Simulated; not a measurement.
# Ca2Ba2C2F6, PBEsol: a self-consistent calculation at fixed positions

Program: an electronic-structure code (development build), plane waves with its own PAW datasets. The cell is a known structure type with other elements put in, at an estimated volume. It was generated, and needn't be a real material.

## Input

Lengths are in Å, energies in eV and positions fractional. Keys for the starting density, mixing and convergence are left out.

```yaml
crystal:
  lattice:
    - [5.470954, 0.0, 0.0]
    - [-2.735477, 4.737987, 0.0]
    - [0.0, 0.0, 13.232171]
  atoms:
    - { symbol: Ca, position: [0.3333, 0.6667, 0.305] }
    - { symbol: Ca, position: [0.6666, 0.3333, 0.805] }
    - { symbol: Ba, position: [0.3333, 0.6667, 0.0] }
    - { symbol: Ba, position: [0.6666, 0.3333, 0.5] }
    - { symbol: C, position: [0.0, 0.0, 0.422] }
    - { symbol: C, position: [0.0, 0.0, 0.922] }
    - { symbol: F, position: [0.137, 0.863, 0.425] }
    - { symbol: F, position: [0.274, 0.137, 0.925] }
    - { symbol: F, position: [0.137, 0.274, 0.425] }
    - { symbol: F, position: [0.863, 0.137, 0.925] }
    - { symbol: F, position: [0.726, 0.863, 0.425] }
    - { symbol: F, position: [0.863, 0.726, 0.925] }
kpoints:
  mp_grid: { grid: [4, 4, 2], shift: [0.0, 0.0, 0.5] }
magnetization:
  spin_polarized: false
scf:
  occupations: { method: fermi_dirac }
  lower_state_search: "off"
hamiltonian:
  pseudopotentials: { kind: paw }
  xc: pbesol
basis:
  ecutwfc: 420
```

## Result

- Free energy: -20593.2402 eV per cell, -1716.1033 eV per atom (its zero depends on the PAW datasets)
- Energy extrapolated to zero smearing: -20593.0880 eV per cell
- Valence electrons: 90
- k-points at the start of the run: 10
- Spin: not polarised

Electrons near each atom are the smooth valence density's integral over a sphere (radii in Å: Ca 1.40, Ba 1.40, C 1.06, F 0.96). The spheres may overlap, only waves up to 11 Å⁻¹ are summed, and the values aren't ionic charges.

| Atom | Electrons |
|---|---|
| Ca 1 | 8.35 |
| Ca 2 | 8.35 |
| Ba 3 | 7.33 |
| Ba 4 | 7.33 |
| C 5 | 6.09 |
| C 6 | 6.09 |
| F 7 | 6.93 |
| F 8 | 6.93 |
| F 9 | 6.93 |
| F 10 | 6.93 |
| F 11 | 6.93 |
| F 12 | 6.93 |

Long-wave Fourier components of the smooth valence density, as its integral over the cell times exp(-iG·r), in electrons:

| h k l | d, Å | Re | Im |
|---|---|---|---|
| 0 0 2 | 6.616 | 28.6 | 48.0 |
| 0 1 0 | 4.738 | 7.15 | 0.00 |
| 1 0 0 | 4.738 | 7.15 | 0.00 |
| 1 -1 0 | 4.738 | 7.15 | 0.00 |
| 0 1 1 | 4.461 | 14.4 | -0.05 |
| 0 1 -1 | 4.461 | -14.4 | -0.05 |
| 1 0 1 | 4.461 | -14.4 | 0.05 |
| 1 0 -1 | 4.461 | 14.4 | 0.06 |
| 1 -1 1 | 4.461 | 14.4 | -0.05 |
| 1 -1 -1 | 4.461 | -14.4 | -0.06 |
| 0 1 2 | 3.852 | 11.2 | 11.2 |
| 0 1 -2 | 3.852 | 11.2 | -11.2 |
| 1 0 2 | 3.852 | 11.2 | 11.2 |
| 1 0 -2 | 3.852 | 11.2 | -11.2 |

This state isn't known to be the ground state.
